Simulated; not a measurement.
# Y2TeSe2, a composed functional: a self-consistent calculation at fixed positions

Program: an electronic-structure code (development build), plane waves with its own PAW datasets. The cell is a known structure type with other elements put in, then strained and with its atoms displaced. It was generated, and needn't be a real material.

## Input

Lengths are in Å, energies in eV and positions fractional. Keys for the starting density, mixing and convergence are left out.

```yaml
crystal:
  lattice:
    - [1.991426, 3.452854, 0.032063]
    - [-1.987182, 3.450404, 0.001143]
    - [0.072514, -2.255247, 9.551149]
  atoms:
    - { symbol: "Y", position: [0.427301, 0.336438, 0.191717] }
    - { symbol: "Y", position: [0.601824, 0.639638, 0.788632] }
    - { symbol: Te, position: [0.165465, 0.241508, 0.629071] }
    - { symbol: Se, position: [0.720776, 0.842262, 0.341916] }
    - { symbol: Se, position: [0.947196, 0.032187, 0.98465] }
kpoints:
  mp_grid: { grid: [5, 5, 2], shift: [0.5, 0.0, 0.0] }
magnetization:
  spin_polarized: false
scf:
  occupations: { method: fermi_dirac, width: 0.0276 }
  lower_state_search: "off"
hamiltonian:
  pseudopotentials: { kind: paw }
  xc: { exchange: rpbe, correlation: pbe }
basis:
  ecutwfc: 420
```

## Result

- Free energy: -25656.4381 eV per cell, -5131.2876 eV per atom (its zero depends on the PAW datasets)
- Energy extrapolated to zero smearing: -25656.4381 eV per cell
- Valence electrons: 70
- k-points at the start of the run: 26
- Spin: not polarised

Electrons near each atom are the smooth valence density's integral over a sphere (radii in Å: Y 1.40, Te 1.40, Se 1.40). The spheres may overlap, only waves up to 11 Å⁻¹ are summed, and the values aren't ionic charges.

| Atom | Electrons |
|---|---|
| Y 1 | 9.00 |
| Y 2 | 9.09 |
| Te 3 | 14.40 |
| Se 4 | 15.23 |
| Se 5 | 15.15 |

Long-wave Fourier components of the smooth valence density, as its integral over the cell times exp(-iG·r), in electrons:

| h k l | d, Å | Re | Im |
|---|---|---|---|
| 0 0 1 | 9.561 | 2.43 | -0.05 |
| 0 0 2 | 4.780 | -5.61 | 0.75 |
| 1 0 0 | 3.431 | 4.08 | 7.43 |
| 1 1 -1 | 3.423 | 4.58 | -0.02 |
| 0 1 0 | 3.417 | 11.7 | -3.46 |
| 1 1 0 | 3.363 | -7.11 | 0.28 |
| 0 1 -1 | 3.356 | -1.32 | 3.48 |
| 1 0 -1 | 3.339 | -4.42 | -3.49 |
| 0 0 3 | 3.187 | 21.0 | 6.24 |
| 1 0 1 | 3.130 | 15.1 | 10.1 |
| 1 1 -2 | 3.098 | 18.4 | 0.16 |
| 0 1 1 | 3.095 | 12.1 | -5.86 |
| 1 1 1 | 2.970 | 38.9 | 6.92 |
| 0 1 -2 | 2.965 | 34.8 | -12.8 |

This state isn't known to be the ground state.
